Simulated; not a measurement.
# O8InBi2Fe, PBE: a self-consistent calculation at fixed positions

Program: an electronic-structure code (development build), plane waves with its own PAW datasets. The cell is a known structure type with other elements put in, at an estimated volume. It was generated, and needn't be a real material.

## Input

Lengths are in Å, energies in eV and positions fractional. Keys for the starting density, mixing and convergence are left out.

```yaml
crystal:
  lattice:
    - [5.840544, 0.0, 0.0]
    - [-2.920272, 5.058061, 0.0]
    - [0.0, 0.0, 7.598708]
  atoms:
    - { symbol: O, position: [0.3333, 0.6667, 0.5] }
    - { symbol: O, position: [0.6667, 0.3333, 0.5] }
    - { symbol: In, position: [0.0, 0.0, 0.0] }
    - { symbol: Bi, position: [0.3333, 0.6667, 0.244] }
    - { symbol: Bi, position: [0.6667, 0.3333, 0.756] }
    - { symbol: O, position: [0.16, 0.84, 0.19] }
    - { symbol: O, position: [0.16, 0.32, 0.19] }
    - { symbol: O, position: [0.68, 0.84, 0.19] }
    - { symbol: O, position: [0.84, 0.16, 0.81] }
    - { symbol: O, position: [0.32, 0.16, 0.81] }
    - { symbol: O, position: [0.84, 0.68, 0.81] }
    - { symbol: Fe, position: [0.0, 0.0, 0.5] }
kpoints:
  mp_grid: { grid: [4, 4, 3], shift: [0.0, 0.0, 0.5] }
magnetization:
  spin_polarized: false
scf:
  occupations: { method: fermi_dirac }
  lower_state_search: "off"
hamiltonian:
  pseudopotentials: { kind: paw }
  xc: pbe
basis:
  ecutwfc: 420
```

## Result

- Free energy: -39387.3037 eV per cell, -3282.2753 eV per atom (its zero depends on the PAW datasets)
- Energy extrapolated to zero smearing: -39386.9576 eV per cell
- Valence electrons: 107
- k-points at the start of the run: 17
- Spin: not polarised

Electrons near each atom are the smooth valence density's integral over a sphere (radii in Å: O 0.95, In 1.40, Bi 1.40, Fe 1.40). The spheres may overlap, only waves up to 11 Å⁻¹ are summed, and the values aren't ionic charges.

| Atom | Electrons |
|---|---|
| O 1 | 5.50 |
| O 2 | 5.50 |
| In 3 | 11.49 |
| Bi 4 | 14.33 |
| Bi 5 | 14.33 |
| O 6 | 5.78 |
| O 7 | 5.78 |
| O 8 | 5.78 |
| O 9 | 5.78 |
| O 10 | 5.78 |
| O 11 | 5.78 |
| Fe 12 | 14.41 |

Long-wave Fourier components of the smooth valence density, as its integral over the cell times exp(-iG·r), in electrons:

| h k l | d, Å | Re | Im |
|---|---|---|---|
| 0 0 1 | 7.599 | -1.13 | 0.00 |
| 0 1 0 | 5.058 | 14.2 | 0.00 |
| 1 0 0 | 5.058 | 14.2 | 0.00 |
| 1 -1 0 | 5.058 | 14.2 | 0.00 |
| 0 1 1 | 4.210 | 29.1 | 0.00 |
| 0 1 -1 | 4.210 | -21.4 | 0.00 |
| 1 0 1 | 4.210 | -21.4 | 0.00 |
| 1 0 -1 | 4.210 | 29.1 | 0.00 |
| 1 -1 1 | 4.210 | 29.1 | 0.00 |
| 1 -1 -1 | 4.210 | -21.4 | 0.00 |
| 0 0 2 | 3.799 | -10.0 | 0.00 |
| 0 1 2 | 3.038 | 23.9 | 0.00 |
| 0 1 -2 | 3.038 | 12.1 | 0.00 |
| 1 0 2 | 3.038 | 12.1 | 0.00 |

This state isn't known to be the ground state.
